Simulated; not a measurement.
# Y2Ir4La2Se4V2O2, PBE: a self-consistent calculation at fixed positions

Program: an electronic-structure code (development build), plane waves with its own PAW datasets. The cell is a stack of two films. It was generated, and needn't be a real material.

## Input

Lengths are in Å, energies in eV and positions fractional. Keys for the starting density, mixing and convergence are left out.

```yaml
crystal:
  lattice:
    - [5.716648, 0.000456, 0.026216]
    - [-1.931221, -4.061241, -0.028402]
    - [0.060699, 0.062708, 12.980673]
  atoms:
    - { symbol: "Y", position: [0.674796, 0.598867, 0.059469] }
    - { symbol: "Y", position: [0.338712, 0.946584, 0.145862] }
    - { symbol: Ir, position: [0.344915, 0.435602, 0.273994] }
    - { symbol: Ir, position: [0.836478, 0.436865, 0.274373] }
    - { symbol: Ir, position: [0.841317, 0.935684, 0.272947] }
    - { symbol: Ir, position: [0.004873, 0.278572, 0.100673] }
    - { symbol: La, position: [0.419921, 0.323803, 0.642536] }
    - { symbol: La, position: [0.498008, 0.87147, 0.879579] }
    - { symbol: Se, position: [0.866838, 0.036225, 0.639684] }
    - { symbol: Se, position: [0.054012, 0.13683, 0.881476] }
    - { symbol: Se, position: [0.240483, 0.736395, 0.477456] }
    - { symbol: Se, position: [0.668838, 0.441809, 0.437068] }
    - { symbol: V, position: [0.961901, 0.5837, 0.761254] }
    - { symbol: V, position: [0.958475, 0.078968, 0.459008] }
    - { symbol: O, position: [0.280394, 0.753935, 0.72385] }
    - { symbol: O, position: [0.628189, 0.421228, 0.792985] }
kpoints:
  mp_grid: { grid: [4, 5, 2], shift: [0.5, 0.5, 0.0] }
magnetization:
  spin_polarized: false
scf:
  occupations: { method: fermi_dirac }
  lower_state_search: "off"
hamiltonian:
  pseudopotentials: { kind: paw }
  xc: pbe
basis:
  ecutwfc: 420
```

## Result

- Free energy: -96781.8700 eV per cell, -6048.8669 eV per atom (its zero depends on the PAW datasets)
- Energy extrapolated to zero smearing: -96781.6628 eV per cell
- Valence electrons: 214
- k-points at the start of the run: 20
- Spin: not polarised

Electrons near each atom are the smooth valence density's integral over a sphere (radii in Å: Y 1.40, Ir 1.40, La 1.40, Se 1.40, V 1.40, O 0.95). The spheres may overlap, only waves up to 11 Å⁻¹ are summed, and the values aren't ionic charges.

| Atom | Electrons |
|---|---|
| Y 1 | 9.05 |
| Y 2 | 9.09 |
| Ir 3 | 15.91 |
| Ir 4 | 16.66 |
| Ir 5 | 16.59 |
| Ir 6 | 15.97 |
| La 7 | 8.32 |
| La 8 | 8.34 |
| Se 9 | 15.23 |
| Se 10 | 15.05 |
| Se 11 | 14.98 |
| Se 12 | 15.28 |
| V 13 | 13.30 |
| V 14 | 12.15 |
| O 15 | 5.80 |
| O 16 | 5.79 |

Long-wave Fourier components of the smooth valence density, as its integral over the cell times exp(-iG·r), in electrons:

| h k l | d, Å | Re | Im |
|---|---|---|---|
| 0 0 1 | 12.980 | -16.0 | -20.4 |
| 0 0 2 | 6.490 | -24.5 | 7.06 |
| 1 0 0 | 5.162 | 31.7 | 16.1 |
| 1 0 1 | 4.804 | 10.7 | -3.90 |
| 1 0 -1 | 4.790 | -7.11 | -6.79 |
| 0 0 3 | 4.327 | -13.7 | -5.09 |
| 1 -1 0 | 4.182 | 13.3 | 13.5 |
| 0 1 0 | 4.061 | -7.70 | -13.2 |
| 1 0 2 | 4.048 | -7.61 | -10.0 |
| 1 0 -2 | 4.032 | -0.46 | -7.36 |
| 1 -1 1 | 3.996 | 5.51 | 3.20 |
| 1 -1 -1 | 3.965 | -1.38 | 14.7 |
| 0 1 -1 | 3.886 | 10.7 | -22.7 |
| 0 1 1 | 3.865 | -4.23 | 7.06 |

This state isn't known to be the ground state.
